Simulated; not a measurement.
# Pd3Tl3Dy3, PBE: a self-consistent calculation at fixed positions

Program: an electronic-structure code (development build), plane waves with its own PAW datasets. The cell matches entry 1524359 of the Crystallography Open Database, at 1.027 times its volume per atom.

## Input

Lengths are in Å, energies in eV and positions fractional. Keys for the starting density, mixing and convergence are left out.

```yaml
crystal:
  lattice:
    - [7.788112, 0.0, 0.0]
    - [-3.894056, 6.744707, 0.0]
    - [0.0, 0.0, 3.762909]
  atoms:
    - { symbol: Pd, position: [0.0, 0.0, 0.5] }
    - { symbol: Pd, position: [0.3333, 0.6667, 0.0] }
    - { symbol: Pd, position: [0.6667, 0.3333, 0.0] }
    - { symbol: Tl, position: [0.245, 0.0, 0.0] }
    - { symbol: Tl, position: [0.755, 0.755, 0.0] }
    - { symbol: Tl, position: [0.0, 0.245, 0.0] }
    - { symbol: Dy, position: [0.585, 0.0, 0.5] }
    - { symbol: Dy, position: [0.415, 0.415, 0.5] }
    - { symbol: Dy, position: [0.0, 0.585, 0.5] }
kpoints:
  mp_grid: { grid: [3, 3, 5], shift: [0.0, 0.0, 0.5] }
magnetization:
  spin_polarized: false
scf:
  occupations: { method: fermi_dirac }
  lower_state_search: "off"
hamiltonian:
  pseudopotentials: { kind: paw }
  xc: pbe
basis:
  ecutwfc: 420
```

## Result

- Free energy: -87061.7537 eV per cell, -9673.5282 eV per atom (its zero depends on the PAW datasets)
- Energy extrapolated to zero smearing: -87060.5659 eV per cell
- Valence electrons: 153
- k-points at the start of the run: 12
- Spin: not polarised

Electrons near each atom are the smooth valence density's integral over a sphere (radii in Å: Pd 1.40, Tl 1.40, Dy 1.40). The spheres may overlap, only waves up to 11 Å⁻¹ are summed, and the values aren't ionic charges.

| Atom | Electrons |
|---|---|
| Pd 1 | 17.55 |
| Pd 2 | 17.31 |
| Pd 3 | 17.31 |
| Tl 4 | 11.46 |
| Tl 5 | 11.46 |
| Tl 6 | 11.46 |
| Dy 7 | 17.89 |
| Dy 8 | 17.89 |
| Dy 9 | 17.89 |

Long-wave Fourier components of the smooth valence density, as its integral over the cell times exp(-iG·r), in electrons:

| h k l | d, Å | Re | Im |
|---|---|---|---|
| 0 1 0 | 6.745 | -0.92 | 0.00 |
| 1 0 0 | 6.745 | -0.92 | 0.00 |
| 1 -1 0 | 6.745 | -0.94 | 0.00 |
| 1 1 0 | 3.894 | 14.9 | 11.1 |
| 1 -2 0 | 3.894 | 14.9 | 11.1 |
| 2 -1 0 | 3.894 | 14.9 | -11.1 |
| 0 0 1 | 3.763 | -4.49 | 0.00 |
| 0 2 0 | 3.372 | 19.1 | 0.00 |
| 2 0 0 | 3.372 | 19.1 | 0.00 |
| 2 -2 0 | 3.372 | 19.1 | 0.00 |
| 0 1 1 | 3.286 | -7.26 | 0.00 |
| 0 1 -1 | 3.286 | -7.26 | 0.00 |
| 1 0 1 | 3.286 | -7.26 | 0.00 |
| 1 0 -1 | 3.286 | -7.26 | 0.00 |

This state isn't known to be the ground state.
